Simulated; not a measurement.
# HS, PBE: a self-consistent calculation at fixed positions

Program: an electronic-structure code (development build), plane waves with its own PAW datasets. The cell is a known structure type with other elements put in, then strained and with its atoms displaced. It was generated, and needn't be a real material.

## Input

Lengths are in Å, energies in eV and positions fractional. Keys for the starting density, mixing and convergence are left out.

```yaml
crystal:
  lattice:
    - [-0.000625, 2.47198, 2.491335]
    - [2.49593, -0.014796, 2.505506]
    - [2.474593, 2.464814, 0.006541]
  atoms:
    - { symbol: H, position: [0.964077, 0.998533, 0.049853] }
    - { symbol: S, position: [0.585637, 0.48728, 0.426173] }
kpoints:
  mp_grid: { grid: [6, 6, 6], shift: [0.5, 0.0, 0.5] }
magnetization:
  spin_polarized: false
scf:
  occupations: { method: fermi_dirac }
  lower_state_search: "off"
hamiltonian:
  pseudopotentials: { kind: paw }
  xc: pbe
basis:
  ecutwfc: 420
```

## Result

- Free energy: -915.1686 eV per cell, -457.5843 eV per atom (its zero depends on the PAW datasets)
- Energy extrapolated to zero smearing: -915.1384 eV per cell
- Valence electrons: 7
- k-points at the start of the run: 108
- Spin: not polarised

Electrons near each atom are the smooth valence density's integral over a sphere (radii in Å: H 0.66, S 1.32). The spheres may overlap, only waves up to 11 Å⁻¹ are summed, and the values aren't ionic charges.

| Atom | Electrons |
|---|---|
| H 1 | 0.40 |
| S 2 | 4.79 |

Long-wave Fourier components of the smooth valence density, as its integral over the cell times exp(-iG·r), in electrons:

| h k l | d, Å | Re | Im |
|---|---|---|---|
| 0 1 0 | 2.889 | -1.81 | -0.19 |
| 1 0 0 | 2.868 | -1.46 | 1.32 |
| 1 1 1 | 2.866 | -1.80 | -0.06 |
| 0 0 1 | 2.856 | -1.54 | -1.21 |
| 1 1 0 | 2.495 | 1.89 | -0.60 |
| 0 1 1 | 2.485 | 1.80 | 0.69 |
| 1 0 1 | 2.476 | 2.02 | -0.16 |
| 1 2 1 | 1.768 | 0.59 | 0.01 |
| 1 -1 0 | 1.762 | 0.51 | -0.14 |
| 0 1 -1 | 1.760 | 0.55 | -0.05 |
| 2 1 1 | 1.755 | 0.53 | -0.13 |
| 1 0 -1 | 1.754 | 0.37 | -0.15 |
| 1 1 2 | 1.746 | 0.51 | 0.05 |
| 1 2 0 | 1.509 | 0.08 | 0.02 |

This state isn't known to be the ground state.
